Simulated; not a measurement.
# IrGa, revPBE: a self-consistent calculation at fixed positions

Program: an electronic-structure code (development build), plane waves with its own PAW datasets. The cell is a known structure type with other elements put in, at an estimated volume. It was generated, and needn't be a real material.

## Input

Lengths are in Å, energies in eV and positions fractional. Keys for the starting density, mixing and convergence are left out.

```yaml
crystal:
  lattice:
    - [2.951519, 0.0, 0.0]
    - [0.0, 2.951519, 0.0]
    - [0.0, 0.0, 2.951519]
  atoms:
    - { symbol: Ir, position: [0.0, 0.0, 0.0] }
    - { symbol: Ga, position: [0.5, 0.5, 0.5] }
kpoints:
  mp_grid: { grid: [6, 6, 6], shift: [0.0, 0.0, 0.0] }
magnetization:
  spin_polarized: false
scf:
  occupations: { method: cold, width: 0.1515 }
  lower_state_search: "off"
hamiltonian:
  pseudopotentials: { kind: paw }
  xc: revpbe
basis:
  ecutwfc: 420
```

## Result

- Free energy: -15732.2883 eV per cell, -7866.1442 eV per atom (its zero depends on the PAW datasets)
- Energy extrapolated to zero smearing: -15732.2889 eV per cell
- Valence electrons: 30
- k-points at the start of the run: 20
- Spin: not polarised

Electrons near each atom are the smooth valence density's integral over a sphere (radii in Å: Ir 1.40, Ga 1.40). The spheres may overlap, only waves up to 11 Å⁻¹ are summed, and the values aren't ionic charges.

| Atom | Electrons |
|---|---|
| Ir 1 | 16.50 |
| Ga 2 | 12.81 |

Long-wave Fourier components of the smooth valence density, as its integral over the cell times exp(-iG·r), in electrons:

| h k l | d, Å | Re | Im |
|---|---|---|---|
| 0 0 1 | 2.951 | 0.82 | 0.00 |
| 0 1 0 | 2.951 | 0.82 | 0.00 |
| 1 0 0 | 2.951 | 0.82 | 0.00 |
| 0 1 1 | 2.087 | 13.3 | 0.00 |
| 0 1 -1 | 2.087 | 13.3 | 0.00 |
| 1 0 1 | 2.087 | 13.3 | 0.00 |
| 1 0 -1 | 2.087 | 13.3 | 0.00 |
| 1 1 0 | 2.087 | 13.3 | 0.00 |
| 1 -1 0 | 2.087 | 13.3 | 0.00 |
| 1 1 1 | 1.704 | -1.99 | 0.00 |
| 1 1 -1 | 1.704 | -1.99 | 0.00 |
| 1 -1 1 | 1.704 | -1.99 | 0.00 |
| 1 -1 -1 | 1.704 | -1.99 | 0.00 |
| 0 0 2 | 1.476 | 7.99 | 0.00 |

This state isn't known to be the ground state.
